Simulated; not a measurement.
# Os2Si2La, PBE with spin-orbit coupling: a self-consistent calculation at fixed positions

Program: an electronic-structure code (development build), plane waves with its own PAW datasets. The cell is strained, with displaced atoms. It was generated, and needn't be a real material.

## Input

Lengths are in Å, energies in eV and positions fractional. Keys for the starting density, mixing and convergence are left out.

```yaml
crystal:
  lattice:
    - [0.037074, 4.132311, 0.062945]
    - [4.060143, 0.037074, 0.021811]
    - [2.022482, 2.009292, -4.842666]
  atoms:
    - { symbol: Os, position: [0.805407, 0.234896, 0.518413], spin: 2, spin_axis: [0.3599, 0.35756, -0.86176] }
    - { symbol: Os, position: [0.259182, 0.776084, 0.487352], spin: 2, spin_axis: [0.3599, 0.35756, -0.86176] }
    - { symbol: Si, position: [0.388831, 0.390726, 0.213022] }
    - { symbol: Si, position: [0.626237, 0.624188, 0.749486] }
    - { symbol: La, position: [0.988393, 0.030071, 0.999947] }
kpoints:
  mp_grid: { grid: [5, 5, 4], shift: [0.0, 0.5, 0.0] }
magnetization:
  noncollinear: true
  spin_orbit: true
scf:
  occupations: { method: gaussian, width: 0.016 }
hamiltonian:
  pseudopotentials: { kind: paw_fr }
  xc: pbe
basis:
  ecutwfc: 420
```

## Result

- Free energy: -30356.6335 eV per cell, -6071.3267 eV per atom (its zero depends on the PAW datasets)
- Energy extrapolated to zero smearing: -30356.6334 eV per cell
- Valence electrons: 51
- k-points at the start of the run: 100
- Spin: spinor wavefunctions, with every site's spin moment under 0.01 μB

Electrons near each atom are the smooth valence density's integral over a sphere (radii in Å: Os 1.40, Si 1.40, La 1.40). The spheres may overlap, only waves up to 11 Å⁻¹ are summed, and the values aren't ionic charges.

| Atom | Electrons |
|---|---|
| Os 1 | 15.22 |
| Os 2 | 15.17 |
| Si 3 | 4.11 |
| Si 4 | 4.35 |
| La 5 | 8.43 |

Long-wave Fourier components of the smooth valence density, as its integral over the cell times exp(-iG·r), in electrons:

| h k l | d, Å | Re | Im |
|---|---|---|---|
| 0 0 1 | 4.883 | -17.6 | 0.55 |
| 1 0 0 | 3.846 | 6.19 | -0.09 |
| 1 0 1 | 3.763 | -2.34 | 1.40 |
| 0 1 0 | 3.762 | 5.74 | -1.04 |
| 0 1 1 | 3.735 | 2.13 | -1.22 |
| 1 1 1 | 2.921 | -11.2 | 4.12 |
| 1 -1 0 | 2.870 | -10.9 | 3.80 |
| 1 0 -1 | 2.595 | 3.07 | 0.23 |
| 0 1 -1 | 2.553 | 0.16 | -0.59 |
| 1 1 0 | 2.540 | 17.4 | -3.88 |
| 0 1 2 | 2.527 | 2.48 | -0.35 |
| 1 0 2 | 2.520 | 8.27 | -0.84 |
| 1 -1 -1 | 2.489 | 16.8 | -1.48 |
| 1 1 2 | 2.476 | 16.4 | -4.11 |

This state isn't known to be the ground state.
